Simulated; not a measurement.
# Ga4Se4, a composed functional: a self-consistent calculation at fixed positions

Program: an electronic-structure code (development build), plane waves with its own PAW datasets. The cell matches entry 9008968 of the Crystallography Open Database, at 1.010 times its volume per atom.

## Input

Lengths are in Å, energies in eV and positions fractional. Keys for the starting density, mixing and convergence are left out.

```yaml
crystal:
  lattice:
    - [3.75402336, 0.0, 0.0]
    - [-1.87701168, 3.25108255, 0.0]
    - [0.0, 0.0, 15.97014909]
  atoms:
    - { symbol: Ga, position: [0.33333, 0.66667, 0.177] }
    - { symbol: Ga, position: [0.66666, 0.33333, 0.677] }
    - { symbol: Ga, position: [0.33333, 0.66667, 0.323] }
    - { symbol: Ga, position: [0.66667, 0.33334, 0.823] }
    - { symbol: Se, position: [0.33333, 0.66667, 0.6] }
    - { symbol: Se, position: [0.66666, 0.33333, 0.1] }
    - { symbol: Se, position: [0.33333, 0.66667, 0.9] }
    - { symbol: Se, position: [0.66667, 0.33334, 0.4] }
kpoints:
  mp_grid: { grid: [6, 6, 2], shift: [0.0, 0.0, 0.5] }
magnetization:
  spin_polarized: false
scf:
  occupations: { method: fermi_dirac }
  lower_state_search: "off"
hamiltonian:
  pseudopotentials: { kind: paw }
  xc: { exchange: r2scan, correlation: pbe }
basis:
  ecutwfc: 500
```

## Result

- Free energy: -37074.9132 eV per cell, -4634.3642 eV per atom (its zero depends on the PAW datasets)
- Energy extrapolated to zero smearing: -37074.9132 eV per cell
- Valence electrons: 116
- k-points at the start of the run: 7
- Spin: not polarised

Electrons near each atom are the smooth valence density's integral over a sphere (radii in Å: Ga 1.40, Se 1.40). The spheres may overlap, only waves up to 11 Å⁻¹ are summed, and the values aren't ionic charges.

| Atom | Electrons |
|---|---|
| Ga 1 | 12.13 |
| Ga 2 | 12.13 |
| Ga 3 | 12.13 |
| Ga 4 | 12.13 |
| Se 5 | 15.11 |
| Se 6 | 15.11 |
| Se 7 | 15.11 |
| Se 8 | 15.11 |

Long-wave Fourier components of the smooth valence density, as its integral over the cell times exp(-iG·r), in electrons:

| h k l | d, Å | Re | Im |
|---|---|---|---|
| 0 0 2 | 7.985 | -10.9 | 0.00 |
| 0 0 4 | 3.993 | -51.5 | 0.00 |
| 0 1 0 | 3.251 | -42.0 | 0.00 |
| 1 0 0 | 3.251 | -42.0 | 0.00 |
| 1 -1 0 | 3.251 | -42.0 | 0.00 |
| 0 1 1 | 3.186 | 5.97 | 0.00 |
| 0 1 -1 | 3.186 | -5.97 | 0.00 |
| 1 0 1 | 3.186 | -5.97 | 0.00 |
| 1 0 -1 | 3.186 | 5.97 | 0.00 |
| 1 -1 1 | 3.186 | 5.97 | 0.00 |
| 1 -1 -1 | 3.186 | -5.97 | 0.00 |
| 0 1 2 | 3.011 | 4.46 | 0.00 |
| 0 1 -2 | 3.011 | 4.46 | 0.00 |
| 1 0 2 | 3.011 | 4.46 | 0.00 |

This state isn't known to be the ground state.
